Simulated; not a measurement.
# Nb3Ge6, PBE: a self-consistent calculation at fixed positions

Program: an electronic-structure code (development build), plane waves with its own PAW datasets. The cell is a slab in vacuum. It was generated, and needn't be a real material.

## Input

Lengths are in Å, energies in eV and positions fractional. Keys for the starting density, mixing and convergence are left out.

```yaml
crystal:
  lattice:
    - [6.936977, 0.0, 0.0]
    - [0.105235, 4.859134, 0.0]
    - [0.0, 0.0, 12.976787]
  atoms:
    - { symbol: Nb, position: [0.50484, 0.671394, 0.143823] }
    - { symbol: Nb, position: [0.81933, 0.931925, 0.291197] }
    - { symbol: Nb, position: [0.193564, 0.172087, 0.152623] }
    - { symbol: Ge, position: [0.502095, 0.195861, 0.035225] }
    - { symbol: Ge, position: [0.838686, 0.969885, 0.082849] }
    - { symbol: Ge, position: [0.176541, 0.640864, 0.023596] }
    - { symbol: Ge, position: [0.501693, 0.279156, 0.254503] }
    - { symbol: Ge, position: [0.838977, 0.424713, 0.182337] }
    - { symbol: Ge, position: [0.087702, 0.697402, 0.260087] }
kpoints:
  mp_grid: { grid: [3, 4, 1], shift: [0.0, 0.0, 0.0] }
magnetization:
  spin_polarized: false
scf:
  occupations: { method: fermi_dirac }
  lower_state_search: "off"
hamiltonian:
  pseudopotentials: { kind: paw }
  xc: pbe
basis:
  ecutwfc: 420
```

## Result

- Free energy: -39420.5427 eV per cell, -4380.0603 eV per atom (its zero depends on the PAW datasets)
- Energy extrapolated to zero smearing: -39420.3911 eV per cell
- Valence electrons: 123
- k-points at the start of the run: 7
- Spin: not polarised

Electrons near each atom are the smooth valence density's integral over a sphere (radii in Å: Nb 1.40, Ge 1.40). The spheres may overlap, only waves up to 11 Å⁻¹ are summed, and the values aren't ionic charges.

| Atom | Electrons |
|---|---|
| Nb 1 | 11.38 |
| Nb 2 | 11.48 |
| Nb 3 | 11.31 |
| Ge 4 | 12.89 |
| Ge 5 | 12.94 |
| Ge 6 | 12.69 |
| Ge 7 | 13.14 |
| Ge 8 | 13.24 |
| Ge 9 | 13.30 |

Long-wave Fourier components of the smooth valence density, as the integral over the cell of the density times exp(-iG·r), in electrons:

| h k l | d, Å | Re | Im |
|---|---|---|---|
| 0 0 1 | 12.977 | 54.8 | -83.6 |
| 1 0 0 | 6.935 | 1.98 | 3.72 |
| 0 0 2 | 6.488 | -19.8 | -43.2 |
| 1 0 1 | 6.117 | 4.10 | -9.46 |
| 1 0 -1 | 6.117 | -12.6 | -0.43 |
| 0 1 0 | 4.859 | 0.37 | -1.56 |
| 1 0 2 | 4.738 | -5.91 | -7.85 |
| 1 0 -2 | 4.738 | -8.59 | -12.7 |
| 0 1 1 | 4.551 | -1.70 | -1.74 |
| 0 1 -1 | 4.551 | 1.78 | -4.47 |
| 0 0 3 | 4.326 | 0.66 | 3.21 |
| 1 1 0 | 4.021 | 6.78 | 36.0 |
| 1 -1 0 | 3.940 | -3.62 | -11.6 |
| 0 1 2 | 3.889 | 0.50 | 3.14 |

This state isn't known to be the ground state.
